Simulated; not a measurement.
# PrC2, PBE: a self-consistent calculation at fixed positions

Program: an electronic-structure code (development build), plane waves with its own PAW datasets. The cell is a known structure type with other elements put in, at an estimated volume. It was generated, and needn't be a real material.

## Input

Lengths are in Å, energies in eV and positions fractional. Keys for the starting density, mixing and convergence are left out.

```yaml
crystal:
  lattice:
    - [3.06749793, 0.0, 0.0]
    - [-1.53374896, 2.65653522, 0.0]
    - [0.0, 0.0, 5.36583145]
  atoms:
    - { symbol: Pr, position: [0.0, 0.0, 0.0], spin: 2, spin_axis: [1.0, 0.0, 0.0] }
    - { symbol: C, position: [0.3333, 0.6667, 0.25] }
    - { symbol: C, position: [0.6667, 0.3333, 0.75] }
kpoints:
  mp_grid: { grid: [7, 7, 4], shift: [0.0, 0.0, 0.0] }
magnetization:
  noncollinear: true
  spin_orbit: false
  spin_spiral: { q: [0.074, -0.142, 0.499] }
scf:
  occupations: { method: fermi_dirac }
hamiltonian:
  pseudopotentials: { kind: paw }
  xc: pbe
basis:
  ecutwfc: 420
```

## Result

- Free energy: -7428.6419 eV per cell, -2476.2140 eV per atom (its zero depends on the PAW datasets)
- Energy extrapolated to zero smearing: -7428.5780 eV per cell
- Valence electrons: 21
- k-points at the start of the run: 99
- Spin: spinor wavefunctions, with every site's spin moment under 0.01 μB

Electrons near each atom are the smooth valence density's integral over a sphere (radii in Å: Pr 1.40, C 1.06). The spheres may overlap, only waves up to 11 Å⁻¹ are summed, and the values aren't ionic charges.

| Atom | Electrons |
|---|---|
| Pr 1 | 11.41 |
| C 2 | 3.59 |
| C 3 | 3.59 |

Long-wave Fourier components of the smooth valence density, as its integral over the cell times exp(-iG·r), in electrons:

| h k l | d, Å | Re | Im |
|---|---|---|---|
| 0 0 1 | 5.366 | 9.71 | 0.00 |
| 0 0 2 | 2.683 | 0.71 | 0.00 |
| 0 1 0 | 2.656 | 2.55 | 0.00 |
| 1 0 0 | 2.656 | 2.56 | 0.00 |
| 1 -1 0 | 2.656 | 2.55 | 0.00 |
| 0 1 1 | 2.381 | 6.50 | 0.00 |
| 0 1 -1 | 2.381 | 0.74 | 0.00 |
| 1 0 1 | 2.381 | 0.74 | 0.00 |
| 1 0 -1 | 2.381 | 6.50 | 0.00 |
| 1 -1 1 | 2.381 | 6.49 | 0.00 |
| 1 -1 -1 | 2.381 | 0.74 | 0.00 |
| 0 1 2 | 1.888 | 3.11 | 0.00 |
| 0 1 -2 | 1.888 | 2.69 | 0.00 |
| 1 0 2 | 1.888 | 2.68 | 0.00 |

This state isn't known to be the ground state. An open f shell has many self-consistent states, and a run often ends in a higher one.
